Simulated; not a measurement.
# CsRb3In2S6, PBE: a self-consistent calculation at fixed positions

Program: an electronic-structure code (development build), plane waves with its own PAW datasets. The cell is a crystal's, with a point defect. It was generated, and needn't be a real material.

## Input

Lengths are in Å, energies in eV and positions fractional. Keys for the starting density, mixing and convergence are left out.

```yaml
crystal:
  lattice:
    - [0.069093, 6.951208, 0.043405]
    - [6.801579, -3.408344, 0.007662]
    - [1.198835, 3.437839, -7.779972]
  atoms:
    - { symbol: Cs, position: [0.882317, 0.584117, 0.812588] }
    - { symbol: Rb, position: [0.134305, 0.434881, 0.195378] }
    - { symbol: Rb, position: [0.266821, 0.187182, 0.659257] }
    - { symbol: Rb, position: [0.717072, 0.81735, 0.378701] }
    - { symbol: In, position: [0.423257, 0.029087, 0.176485] }
    - { symbol: In, position: [0.582824, 0.922932, 0.803505] }
    - { symbol: S, position: [0.736606, 0.985827, 0.011114] }
    - { symbol: S, position: [0.286689, 0.015724, 0.000256] }
    - { symbol: S, position: [0.542456, 0.367222, 0.257474] }
    - { symbol: S, position: [0.447798, 0.651618, 0.787146] }
    - { symbol: S, position: [0.203103, 0.819456, 0.384872] }
    - { symbol: S, position: [0.773211, 0.141831, 0.588247] }
kpoints:
  mp_grid: { grid: [3, 3, 3], shift: [0.0, 0.0, 0.5] }
magnetization:
  spin_polarized: false
scf:
  occupations: { method: cold, width: 0.0196 }
  lower_state_search: "off"
hamiltonian:
  pseudopotentials: { kind: paw }
  xc: pbe
basis:
  ecutwfc: 420
```

## Result

- Free energy: -32081.7674 eV per cell, -2673.4806 eV per atom (its zero depends on the PAW datasets)
- Energy extrapolated to zero smearing: -32081.7673 eV per cell
- Valence electrons: 98
- k-points at the start of the run: 14
- Spin: not polarised

Electrons near each atom are the smooth valence density's integral over a sphere (radii in Å: Cs 1.40, Rb 1.40, In 1.40, S 1.32). The spheres may overlap, only waves up to 11 Å⁻¹ are summed, and the values aren't ionic charges.

| Atom | Electrons |
|---|---|
| Cs 1 | 6.69 |
| Rb 2 | 7.46 |
| Rb 3 | 7.46 |
| Rb 4 | 7.49 |
| In 5 | 12.53 |
| In 6 | 12.68 |
| S 7 | 5.51 |
| S 8 | 5.64 |
| S 9 | 5.21 |
| S 10 | 5.97 |
| S 11 | 5.62 |
| S 12 | 5.52 |

Long-wave Fourier components of the smooth valence density, as its integral over the cell times exp(-iG·r), in electrons:

| h k l | d, Å | Re | Im |
|---|---|---|---|
| 0 0 1 | 7.806 | 7.77 | -0.02 |
| 0 1 0 | 6.764 | 23.5 | 4.72 |
| 1 0 1 | 5.904 | -17.3 | -2.95 |
| 1 -1 0 | 5.858 | -10.7 | 4.46 |
| 1 0 0 | 5.685 | -20.6 | -0.64 |
| 1 -1 1 | 5.563 | -19.1 | 2.95 |
| 0 1 1 | 5.519 | 0.30 | 2.08 |
| 0 1 -1 | 4.784 | 9.26 | -0.36 |
| 1 -1 -1 | 4.125 | 1.23 | -3.36 |
| 1 0 2 | 4.108 | -1.06 | 3.70 |
| 0 0 2 | 3.903 | -19.4 | 0.59 |
| 1 0 -1 | 3.892 | 2.68 | -1.66 |
| 1 -1 2 | 3.826 | -0.32 | 1.62 |
| 1 1 1 | 3.813 | -4.76 | -4.10 |

This state isn't known to be the ground state.
